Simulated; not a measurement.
# Sb4Se4Ru4, PBE: a self-consistent calculation at fixed positions

Program: an electronic-structure code (development build), plane waves with its own PAW datasets. The cell is a known structure type with other elements put in, at an estimated volume. It was generated, and needn't be a real material.

## Input

Lengths are in Å, energies in eV and positions fractional. Keys for the starting density, mixing and convergence are left out.

```yaml
crystal:
  lattice:
    - [7.74408, 0.0, 0.0]
    - [0.0, 3.674387, 0.0]
    - [0.0, 0.0, 9.270104]
  atoms:
    - { symbol: Sb, position: [0.1183, 0.25, 0.1285] }
    - { symbol: Sb, position: [0.3817, 0.75, 0.6285] }
    - { symbol: Sb, position: [0.6183, 0.25, 0.3715] }
    - { symbol: Sb, position: [0.8817, 0.75, 0.8715] }
    - { symbol: Se, position: [0.8346, 0.25, 0.0482] }
    - { symbol: Se, position: [0.6654, 0.75, 0.5482] }
    - { symbol: Se, position: [0.3346, 0.25, 0.4518] }
    - { symbol: Se, position: [0.1654, 0.75, 0.9518] }
    - { symbol: Ru, position: [0.5156, 0.25, 0.8265] }
    - { symbol: Ru, position: [0.9844, 0.75, 0.3265] }
    - { symbol: Ru, position: [0.0156, 0.25, 0.6735] }
    - { symbol: Ru, position: [0.4844, 0.75, 0.1735] }
kpoints:
  mp_grid: { grid: [3, 5, 2], shift: [0.0, 0.0, 0.5] }
magnetization:
  spin_polarized: false
scf:
  occupations: { method: gaussian, width: 0.0707 }
  lower_state_search: "off"
hamiltonian:
  pseudopotentials: { kind: paw }
  xc: pbe
basis:
  ecutwfc: 420
```

## Result

- Free energy: -71309.6066 eV per cell, -5942.4672 eV per atom (its zero depends on the PAW datasets)
- Energy extrapolated to zero smearing: -71309.5835 eV per cell
- Valence electrons: 188
- k-points at the start of the run: 6
- Spin: not polarised

Electrons near each atom are the smooth valence density's integral over a sphere (radii in Å: Sb 1.40, Se 1.40, Ru 1.40). The spheres may overlap, only waves up to 11 Å⁻¹ are summed, and the values aren't ionic charges.

| Atom | Electrons |
|---|---|
| Sb 1 | 13.43 |
| Sb 2 | 13.43 |
| Sb 3 | 13.43 |
| Sb 4 | 13.43 |
| Se 5 | 15.40 |
| Se 6 | 15.40 |
| Se 7 | 15.40 |
| Se 8 | 15.40 |
| Ru 9 | 14.69 |
| Ru 10 | 14.69 |
| Ru 11 | 14.69 |
| Ru 12 | 14.69 |

Long-wave Fourier components of the smooth valence density, as its integral over the cell times exp(-iG·r), in electrons:

| h k l | d, Å | Re | Im |
|---|---|---|---|
| 1 0 1 | 5.943 | 27.9 | 0.00 |
| 1 0 -1 | 5.943 | 27.9 | 0.00 |
| 0 0 2 | 4.635 | 12.2 | 0.00 |
| 1 0 2 | 3.977 | -8.04 | 0.00 |
| 1 0 -2 | 3.977 | 8.04 | 0.00 |
| 2 0 0 | 3.872 | 25.2 | 0.00 |
| 2 0 1 | 3.573 | -8.87 | 0.00 |
| 2 0 -1 | 3.573 | 8.87 | 0.00 |
| 0 1 1 | 3.416 | -4.05 | 0.00 |
| 0 1 -1 | 3.416 | 4.05 | 0.00 |
| 1 1 1 | 3.125 | 21.4 | 0.00 |
| 1 1 -1 | 3.125 | 21.4 | 0.00 |
| 1 -1 1 | 3.125 | -21.4 | 0.00 |
| 1 -1 -1 | 3.125 | -21.4 | 0.00 |

This state isn't known to be the ground state.
